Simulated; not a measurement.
# Cu2Sc2O4, r2SCAN +U: a self-consistent calculation at fixed positions

Program: an electronic-structure code (development build), plane waves with its own PAW datasets. The cell is a slab in vacuum. It was generated, and needn't be a real material.

## Input

Lengths are in Å, energies in eV and positions fractional. Keys for the starting density, mixing and convergence are left out.

```yaml
crystal:
  lattice:
    - [11.798775, 0.0, 0.0]
    - [-0.416442, -3.205108, 0.0]
    - [0.0, 0.0, 19.37862414]
  atoms:
    - { symbol: Cu, position: [0.182198, 0.754561, 0.56137237], spin: 1.0 }
    - { symbol: Cu, position: [0.697595, 0.028808, 0.54676936], spin: 1.0 }
    - { symbol: Sc, position: [0.977965, 0.147366, 0.47892723], spin: 0.0 }
    - { symbol: Sc, position: [0.449028, 0.418325, 0.54883472], spin: 0.0 }
    - { symbol: O, position: [0.048978, 0.72335, 0.53927646], spin: 0.0 }
    - { symbol: O, position: [0.564044, 0.984709, 0.52057849], spin: 0.0 }
    - { symbol: O, position: [0.413739, 0.38703, 0.44553443], spin: 0.0 }
    - { symbol: O, position: [0.917128, 0.593035, 0.43862763], spin: 0.0 }
kpoints:
  mp_grid: { grid: [2, 6, 1], shift: [0.0, 0.5, 0.0] }
magnetization:
  spin_polarized: true
scf:
  occupations: { method: cold, width: 0.0236 }
hamiltonian:
  pseudopotentials: { kind: paw }
  xc: r2scan
  hubbard:
    projectors: all-electron-ortho-atomic
    sites: [{ species: Cu, l: d, u_eff: 5.97 }]
efield:
  axis: 3
  dipole_correction: true
  amplitude: -0.247
basis:
  ecutwfc: 500
```

## Result

- Free energy: -19812.0982 eV per cell, -2476.5123 eV per atom (its zero depends on the PAW datasets)
- Energy extrapolated to zero smearing: -19812.0982 eV per cell
- Valence electrons: 84
- k-points at the start of the run: 6
- Spin: collinear
- Total spin moment of the cell: about 0.0 μB

Electrons near each atom are the smooth valence density's integral over a sphere (radii in Å: Cu 1.40, Sc 1.40, O 0.95). The spheres may overlap, only waves up to 11 Å⁻¹ are summed, and the values aren't ionic charges. The spin moments are the program's own, from other spheres that don't overlap.

| Atom | Electrons | Spin moment, μB |
|---|---|---|
| Cu 1 | 19.18 | 0.03 |
| Cu 2 | 18.98 | 0.00 |
| Sc 3 | 10.08 | 0.00 |
| Sc 4 | 9.56 | 0.14 |
| O 5 | 5.83 | 0.07 |
| O 6 | 5.74 | -0.02 |
| O 7 | 5.31 | -0.86 |
| O 8 | 5.70 | 0.04 |

Long-wave Fourier components of the smooth valence density, as its integral over the cell times exp(-iG·r), in electrons:

| h k l | d, Å | Re | Im |
|---|---|---|---|
| 0 0 1 | 19.379 | -79.3 | 12.2 |
| 1 0 0 | 11.700 | 2.43 | -0.81 |
| 1 0 1 | 10.016 | 0.54 | -2.34 |
| 1 0 -1 | 10.016 | -5.03 | 2.66 |
| 0 0 2 | 9.689 | 66.2 | -22.6 |
| 1 0 2 | 7.463 | -2.98 | 6.31 |
| 1 0 -2 | 7.463 | 6.42 | -3.13 |
| 0 0 3 | 6.460 | -47.3 | 29.6 |
| 2 0 0 | 5.850 | 4.64 | -13.5 |
| 1 0 3 | 5.655 | 4.21 | -10.4 |
| 1 0 -3 | 5.655 | -6.16 | 2.60 |
| 2 0 1 | 5.601 | 6.74 | 5.32 |
| 2 0 -1 | 5.601 | -16.7 | 20.4 |
| 2 0 2 | 5.008 | -15.7 | 2.85 |

This state isn't known to be the ground state.
